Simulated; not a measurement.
# Li2O3Pr, PBE: a self-consistent calculation at fixed positions

Program: an electronic-structure code (development build), plane waves with its own PAW datasets. The cell is strained, with displaced atoms. It was generated, and needn't be a real material.

## Input

Lengths are in Å, energies in eV and positions fractional. Keys for the starting density, mixing and convergence are left out.

```yaml
crystal:
  lattice:
    - [-0.141587, 4.411173, 0.035689]
    - [4.804499, -2.357788, -0.039323]
    - [0.015679, -0.028006, -3.466829]
  atoms:
    - { symbol: Li, position: [0.662233, 0.319372, 0.509663] }
    - { symbol: Li, position: [0.329785, 0.670755, 0.522286] }
    - { symbol: O, position: [0.511373, 0.002834, 0.001328] }
    - { symbol: O, position: [0.869776, 0.705752, 0.521587] }
    - { symbol: O, position: [0.14326, 0.288879, 0.495179] }
    - { symbol: Pr, position: [0.010337, 0.011733, 0.005558] }
kpoints:
  mp_grid: { grid: [5, 4, 5], shift: [0.0, 0.0, 0.5] }
magnetization:
  spin_polarized: false
scf:
  occupations: { method: fermi_dirac }
  lower_state_search: "off"
hamiltonian:
  pseudopotentials: { kind: paw }
  xc: pbe
basis:
  ecutwfc: 420
```

## Result

- Free energy: -9053.7926 eV per cell, -1508.9654 eV per atom (its zero depends on the PAW datasets)
- Energy extrapolated to zero smearing: -9053.6523 eV per cell
- Valence electrons: 37
- k-points at the start of the run: 51
- Spin: not polarised

Electrons near each atom are the smooth valence density's integral over a sphere (radii in Å: Li 1.40, O 0.95, Pr 1.40). The spheres may overlap, only waves up to 11 Å⁻¹ are summed, and the values aren't ionic charges.

| Atom | Electrons |
|---|---|
| Li 1 | 3.34 |
| Li 2 | 3.35 |
| O 3 | 5.67 |
| O 4 | 5.68 |
| O 5 | 5.73 |
| Pr 6 | 10.82 |

Long-wave Fourier components of the smooth valence density, as its integral over the cell times exp(-iG·r), in electrons:

| h k l | d, Å | Re | Im |
|---|---|---|---|
| 0 1 0 | 4.726 | 9.41 | -0.84 |
| 1 -1 0 | 4.094 | 6.22 | 0.00 |
| 1 0 0 | 3.897 | 7.07 | -0.44 |
| 0 0 1 | 3.466 | -2.29 | 0.66 |
| 0 1 1 | 2.806 | 12.4 | -0.82 |
| 0 1 -1 | 2.784 | 14.0 | 0.19 |
| 1 -1 -1 | 2.670 | -2.78 | 0.61 |
| 1 -2 0 | 2.644 | -3.92 | 0.99 |
| 1 -1 1 | 2.622 | -1.86 | 0.39 |
| 1 0 -1 | 2.604 | -2.83 | 0.28 |
| 1 0 1 | 2.577 | -3.60 | 0.30 |
| 1 1 0 | 2.488 | -3.52 | 0.13 |
| 0 2 0 | 2.363 | -1.04 | -1.02 |
| 2 -1 0 | 2.202 | 16.5 | -1.22 |

This state isn't known to be the ground state.
